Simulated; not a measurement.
# O3BrK, r2SCAN: a self-consistent calculation at fixed positions

Program: an electronic-structure code (development build), plane waves with its own PAW datasets. The cell is a known structure type with other elements put in, at an estimated volume. It was generated, and needn't be a real material.

## Input

Lengths are in Å, energies in eV and positions fractional. Keys for the starting density, mixing and convergence are left out.

```yaml
crystal:
  lattice:
    - [4.3769, 0.0, 0.0]
    - [0.366254, 4.361545, 0.0]
    - [0.366254, 0.336785, 4.348526]
  atoms:
    - { symbol: O, position: [0.625, 0.625, 0.125] }
    - { symbol: O, position: [0.125, 0.625, 0.625] }
    - { symbol: O, position: [0.625, 0.125, 0.625] }
    - { symbol: Br, position: [0.5, 0.5, 0.5] }
    - { symbol: K, position: [0.0, 0.0, 0.0] }
kpoints:
  mp_grid: { grid: [4, 4, 4], shift: [0.5, 0.5, 0.5] }
magnetization:
  spin_polarized: false
scf:
  occupations: { method: fermi_dirac, width: 0.0115 }
  lower_state_search: "off"
hamiltonian:
  pseudopotentials: { kind: paw }
  xc: r2scan
basis:
  ecutwfc: 500
```

## Result

- Free energy: -6034.8518 eV per cell, -1206.9704 eV per atom (its zero depends on the PAW datasets)
- Energy extrapolated to zero smearing: -6034.8518 eV per cell
- Valence electrons: 34
- k-points at the start of the run: 10
- Spin: not polarised

Electrons near each atom are the smooth valence density's integral over a sphere (radii in Å: O 0.95, Br 1.40, K 1.40). The spheres may overlap, only waves up to 11 Å⁻¹ are summed, and the values aren't ionic charges.

| Atom | Electrons |
|---|---|
| O 1 | 5.64 |
| O 2 | 5.64 |
| O 3 | 5.64 |
| Br 4 | 7.43 |
| K 5 | 7.91 |

Long-wave Fourier components of the smooth valence density, as its integral over the cell times exp(-iG·r), in electrons:

| h k l | d, Å | Re | Im |
|---|---|---|---|
| 0 0 1 | 4.348 | -1.33 | 3.83 |
| 0 1 0 | 4.348 | -1.33 | 3.83 |
| 1 0 0 | 4.348 | -1.33 | 3.83 |
| 0 1 1 | 3.201 | 8.18 | 4.44 |
| 1 0 1 | 3.201 | 8.18 | 4.44 |
| 1 1 0 | 3.201 | 8.18 | 4.44 |
| 0 1 -1 | 2.963 | 2.92 | 0.00 |
| 1 0 -1 | 2.963 | 2.92 | 0.00 |
| 1 -1 0 | 2.963 | 2.92 | 0.00 |
| 1 1 1 | 2.730 | -6.07 | -8.67 |
| 1 1 -1 | 2.448 | 10.5 | -8.03 |
| 1 -1 -1 | 2.448 | 10.5 | 8.03 |
| 1 -1 1 | 2.448 | 10.5 | -8.03 |
| 0 0 2 | 2.174 | 4.52 | -10.1 |

This state isn't known to be the ground state.
